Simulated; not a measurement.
# Ba2O6CdW, PBE: a self-consistent calculation at fixed positions

Program: an electronic-structure code (development build), plane waves with its own PAW datasets. The cell is a crystal's, with a point defect. It was generated, and needn't be a real material.

## Input

Lengths are in Å, energies in eV and positions fractional. Keys for the starting density, mixing and convergence are left out.

```yaml
crystal:
  lattice:
    - [-0.050357, 4.19345, 4.067896]
    - [4.145797, -0.097132, 4.114671]
    - [4.263622, 4.358049, -0.214957]
  atoms:
    - { symbol: Ba, position: [0.231436, 0.224145, 0.265743] }
    - { symbol: Ba, position: [0.810501, 0.690018, 0.746329] }
    - { symbol: O, position: [0.768737, 0.290995, 0.226961] }
    - { symbol: O, position: [0.302117, 0.743067, 0.182037] }
    - { symbol: O, position: [0.255451, 0.734653, 0.781538] }
    - { symbol: Cd, position: [0.788148, 0.226522, 0.73163] }
    - { symbol: O, position: [0.228209, 0.26538, 0.750491] }
    - { symbol: O, position: [0.781809, 0.76695, 0.227479] }
    - { symbol: O, position: [0.021894, 0.990735, 0.972635] }
    - { symbol: W, position: [0.482937, 0.499175, 0.490071] }
kpoints:
  mp_grid: { grid: [4, 4, 4], shift: [0.5, 0.0, 0.0] }
magnetization:
  spin_polarized: false
scf:
  occupations: { method: fermi_dirac }
  lower_state_search: "off"
hamiltonian:
  pseudopotentials: { kind: paw }
  xc: pbe
total_charge: 1
basis:
  ecutwfc: 420
```

## Result

- Free energy: -33945.7134 eV per cell, -3394.5713 eV per atom (its zero depends on the PAW datasets)
- Energy extrapolated to zero smearing: -33945.6096 eV per cell
- Valence electrons: 89
- k-points at the start of the run: 32
- Spin: not polarised

Electrons near each atom are the smooth valence density's integral over a sphere (radii in Å: Ba 1.40, O 0.95, Cd 1.40, W 1.40). The spheres may overlap, only waves up to 11 Å⁻¹ are summed, and the values aren't ionic charges.

| Atom | Electrons |
|---|---|
| Ba 1 | 7.36 |
| Ba 2 | 7.40 |
| O 3 | 5.52 |
| O 4 | 5.43 |
| O 5 | 5.42 |
| Cd 6 | 19.20 |
| O 7 | 5.52 |
| O 8 | 5.38 |
| O 9 | 5.26 |
| W 10 | 12.31 |

Long-wave Fourier components of the smooth valence density, as its integral over the cell times exp(-iG·r), in electrons:

| h k l | d, Å | Re | Im |
|---|---|---|---|
| 0 0 1 | 5.099 | -3.28 | 12.1 |
| 0 1 0 | 4.912 | -6.22 | -11.2 |
| 1 0 0 | 4.845 | 2.40 | 8.95 |
| 1 1 1 | 4.765 | -4.99 | 9.94 |
| 1 0 1 | 4.318 | 3.27 | 4.30 |
| 0 1 1 | 4.227 | 24.0 | 6.60 |
| 1 1 0 | 4.191 | 24.5 | -4.04 |
| 0 1 -1 | 3.103 | 0.29 | 3.83 |
| 1 1 2 | 3.042 | 1.12 | 0.68 |
| 1 0 -1 | 3.036 | 16.5 | -8.09 |
| 1 -1 0 | 3.000 | 0.42 | 4.59 |
| 2 1 1 | 2.920 | -0.29 | 3.67 |
| 1 2 1 | 2.919 | 17.7 | 10.9 |
| 1 0 2 | 2.657 | -2.68 | -9.45 |

This state isn't known to be the ground state.
